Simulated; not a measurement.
# AuI, PBE with spin-orbit coupling: a self-consistent calculation at fixed positions

Program: an electronic-structure code (development build), plane waves with its own PAW datasets. The cell is a known structure type with other elements put in, then strained and with its atoms displaced. It was generated, and needn't be a real material.

## Input

Lengths are in Å, energies in eV and positions fractional. Keys for the starting density, mixing and convergence are left out.

```yaml
crystal:
  lattice:
    - [4.0213, 0.053332, 0.059109]
    - [0.053332, 4.101918, -0.0072]
    - [0.059109, -0.0072, 3.991804]
  atoms:
    - { symbol: Au, position: [0.993627, 0.999542, 0.995473] }
    - { symbol: I, position: [0.478376, 0.496523, 0.484902] }
kpoints:
  mp_grid: { grid: [5, 5, 5], shift: [0.0, 0.0, 0.0] }
magnetization:
  noncollinear: true
  spin_orbit: true
scf:
  occupations: { method: fermi_dirac }
hamiltonian:
  pseudopotentials: { kind: paw_fr }
  xc: pbe
basis:
  ecutwfc: 420
```

## Result

- Free energy: -20701.2996 eV per cell, -10350.6498 eV per atom (its zero depends on the PAW datasets)
- Energy extrapolated to zero smearing: -20701.2764 eV per cell
- Valence electrons: 36
- k-points at the start of the run: 63
- Spin: spinor wavefunctions, with every site's spin moment under 0.01 μB

Electrons near each atom are the smooth valence density's integral over a sphere (radii in Å: Au 1.40, I 1.40). The spheres may overlap, only waves up to 11 Å⁻¹ are summed, and the values aren't ionic charges.

| Atom | Electrons |
|---|---|
| Au 1 | 17.47 |
| I 2 | 14.93 |

Long-wave Fourier components of the smooth valence density, as its integral over the cell times exp(-iG·r), in electrons:

| h k l | d, Å | Re | Im |
|---|---|---|---|
| 0 1 0 | 4.101 | 1.92 | -0.23 |
| 1 0 0 | 4.019 | 2.02 | -1.11 |
| 0 0 1 | 3.990 | 1.96 | -0.77 |
| 1 1 0 | 2.909 | 21.0 | 2.02 |
| 1 0 1 | 2.874 | 20.7 | 2.98 |
| 0 1 -1 | 2.866 | 20.9 | -0.99 |
| 0 1 1 | 2.854 | 20.8 | 1.47 |
| 1 -1 0 | 2.833 | 20.6 | 1.50 |
| 1 0 -1 | 2.791 | 20.4 | 0.51 |
| 1 1 1 | 2.372 | 1.42 | -1.34 |
| 1 -1 1 | 2.337 | 1.30 | -1.03 |
| 1 1 -1 | 2.330 | 1.15 | -0.36 |
| 1 -1 -1 | 2.285 | 1.08 | -0.07 |
| 0 2 0 | 2.050 | 14.1 | 0.34 |

This state isn't known to be the ground state.
